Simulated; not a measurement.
# O8Lu2V2, a composed functional: a self-consistent calculation at fixed positions

Program: an electronic-structure code (development build), plane waves with its own PAW datasets. The cell is strained, with displaced atoms. It was generated, and needn't be a real material.

## Input

Lengths are in Å, energies in eV and positions fractional. Keys for the starting density, mixing and convergence are left out.

```yaml
crystal:
  lattice:
    - [-3.51372276, 3.40517132, 3.11735107]
    - [3.4248202, -3.40683977, 3.0185609]
    - [3.54879178, 3.44190879, -3.11924054]
  atoms:
    - { symbol: O, position: [0.54433059, 0.35667438, 0.19681583] }
    - { symbol: O, position: [0.07612964, 0.37311358, 0.28346622] }
    - { symbol: O, position: [0.19491286, 0.3701003, 0.82732669] }
    - { symbol: O, position: [0.10648985, 0.81508482, 0.69634179] }
    - { symbol: O, position: [0.21599571, 0.90033816, 0.31338135] }
    - { symbol: O, position: [0.62288046, 0.45559029, 0.79381631] }
    - { symbol: O, position: [0.56534083, 0.8947248, 0.67306522] }
    - { symbol: O, position: [0.6584843, 0.84246087, 0.19654531] }
    - { symbol: Lu, position: [0.99728097, 0.99727236, 0.98376057] }
    - { symbol: Lu, position: [0.74751397, 0.25347724, 0.49501557] }
    - { symbol: V, position: [0.50965835, 0.50460268, 0.00388578] }
    - { symbol: V, position: [0.2445338, 0.75619777, 0.50564727] }
kpoints:
  mp_grid: { grid: [4, 4, 4], shift: [0.0, 0.5, 0.0] }
magnetization:
  spin_polarized: false
scf:
  occupations: { method: fermi_dirac }
  lower_state_search: "off"
hamiltonian:
  pseudopotentials: { kind: paw }
  xc: { exchange: r2scan, correlation: pbesol }
basis:
  ecutwfc: 500
```

## Result

- Free energy: -39925.1790 eV per cell, -3327.0982 eV per atom (its zero depends on the PAW datasets)
- Energy extrapolated to zero smearing: -39925.1790 eV per cell
- Valence electrons: 124
- k-points at the start of the run: 32
- Spin: not polarised

Electrons near each atom are the smooth valence density's integral over a sphere (radii in Å: O 0.95, Lu 1.40, V 1.40). The spheres may overlap, only waves up to 11 Å⁻¹ are summed, and the values aren't ionic charges.

| Atom | Electrons |
|---|---|
| O 1 | 5.96 |
| O 2 | 5.78 |
| O 3 | 6.10 |
| O 4 | 5.94 |
| O 5 | 5.94 |
| O 6 | 5.95 |
| O 7 | 6.07 |
| O 8 | 5.94 |
| Lu 9 | 22.93 |
| Lu 10 | 22.84 |
| V 11 | 17.55 |
| V 12 | 16.60 |

Long-wave Fourier components of the smooth valence density, as its integral over the cell times exp(-iG·r), in electrons:

| h k l | d, Å | Re | Im |
|---|---|---|---|
| 0 0 1 | 4.910 | -0.03 | 0.82 |
| 1 -1 0 | 4.860 | 1.79 | -2.06 |
| 1 0 -1 | 4.673 | 5.29 | -7.86 |
| 0 1 -1 | 4.569 | 7.81 | 5.32 |
| 1 0 0 | 4.568 | 5.43 | 7.06 |
| 0 1 0 | 4.540 | 7.92 | -7.32 |
| 1 -1 -1 | 3.486 | 58.8 | -0.29 |
| 1 -1 1 | 3.423 | 61.1 | 4.80 |
| 1 1 -1 | 3.067 | 1.38 | -0.89 |
| 1 0 -2 | 2.810 | 4.00 | 0.56 |
| 2 -1 -1 | 2.791 | 1.48 | 2.08 |
| 0 1 -2 | 2.771 | 1.85 | -5.75 |
| 2 -1 0 | 2.752 | 2.89 | -2.26 |
| 0 1 1 | 2.752 | -0.31 | 4.55 |

This state isn't known to be the ground state.
